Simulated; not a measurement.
# Hg8C4Cl4, r2SCAN: a self-consistent calculation at fixed positions

Program: an electronic-structure code (development build), plane waves with its own PAW datasets. The cell is a known structure type with other elements put in, then strained and with its atoms displaced. It was generated, and needn't be a real material.

## Input

Lengths are in Å, energies in eV and positions fractional. Keys for the starting density, mixing and convergence are left out.

```yaml
crystal:
  lattice:
    - [0.023125, 6.017936, 0.00716]
    - [6.121645, -2.985558, 0.009983]
    - [2.590014, -0.001093, -9.2622]
  atoms:
    - { symbol: Hg, position: [0.516997, 0.505148, 0.995407] }
    - { symbol: Hg, position: [0.014781, 0.509193, 0.499388] }
    - { symbol: Hg, position: [0.621451, 0.986351, 0.751938] }
    - { symbol: Hg, position: [0.397097, 0.992069, 0.261032] }
    - { symbol: Hg, position: [0.122614, 0.890191, 0.904607] }
    - { symbol: Hg, position: [0.257062, 0.111955, 0.599385] }
    - { symbol: Hg, position: [0.862375, 0.10766, 0.090635] }
    - { symbol: Hg, position: [0.752507, 0.878358, 0.399837] }
    - { symbol: C, position: [0.281513, 0.161693, 0.065338] }
    - { symbol: C, position: [0.076929, 0.797573, 0.443011] }
    - { symbol: C, position: [0.769955, 0.847386, 0.944969] }
    - { symbol: C, position: [0.892978, 0.170551, 0.557489] }
    - { symbol: Cl, position: [0.490048, 0.384004, 0.344325] }
    - { symbol: Cl, position: [0.112556, 0.608037, 0.143728] }
    - { symbol: Cl, position: [0.510428, 0.588984, 0.657364] }
    - { symbol: Cl, position: [0.916547, 0.396785, 0.851866] }
kpoints:
  mp_grid: { grid: [4, 3, 2], shift: [0.5, 0.5, 0.0] }
magnetization:
  spin_polarized: false
scf:
  occupations: { method: fermi_dirac, width: 0.1169 }
  lower_state_search: "off"
hamiltonian:
  pseudopotentials: { kind: paw }
  xc: r2scan
basis:
  ecutwfc: 500
```

## Result

- Free energy: -115948.3471 eV per cell, -7246.7717 eV per atom (its zero depends on the PAW datasets)
- Energy extrapolated to zero smearing: -115948.1614 eV per cell
- Valence electrons: 204
- k-points at the start of the run: 12
- Spin: not polarised

Electrons near each atom are the smooth valence density's integral over a sphere (radii in Å: Hg 1.40, C 1.06, Cl 1.28). The spheres may overlap, only waves up to 11 Å⁻¹ are summed, and the values aren't ionic charges.

| Atom | Electrons |
|---|---|
| Hg 1 | 18.76 |
| Hg 2 | 19.18 |
| Hg 3 | 18.63 |
| Hg 4 | 18.63 |
| Hg 5 | 18.66 |
| Hg 6 | 18.48 |
| Hg 7 | 18.53 |
| Hg 8 | 18.54 |
| C 9 | 3.42 |
| C 10 | 3.83 |
| C 11 | 3.61 |
| C 12 | 3.48 |
| Cl 13 | 6.19 |
| Cl 14 | 6.19 |
| Cl 15 | 6.19 |
| Cl 16 | 6.20 |

Long-wave Fourier components of the smooth valence density, as its integral over the cell times exp(-iG·r), in electrons:

| h k l | d, Å | Re | Im |
|---|---|---|---|
| 0 0 1 | 9.268 | 0.48 | 0.84 |
| 0 1 0 | 5.910 | 40.5 | 4.41 |
| 0 1 1 | 5.724 | 2.03 | -1.11 |
| 1 0 0 | 5.380 | 0.16 | 2.63 |
| 1 -1 0 | 5.346 | 1.82 | 0.63 |
| 1 0 1 | 4.915 | -4.62 | 6.08 |
| 1 -1 -1 | 4.898 | 10.2 | -2.71 |
| 0 0 2 | 4.634 | 25.0 | 3.73 |
| 0 1 -1 | 4.471 | 0.11 | -0.40 |
| 1 0 -1 | 4.429 | -8.66 | 2.45 |
| 1 -1 1 | 4.402 | 14.0 | 4.16 |
| 0 1 2 | 4.238 | -69.0 | 0.74 |
| 1 0 2 | 3.739 | 20.9 | 0.90 |
| 1 -1 -2 | 3.736 | 17.7 | -4.30 |

This state isn't known to be the ground state.
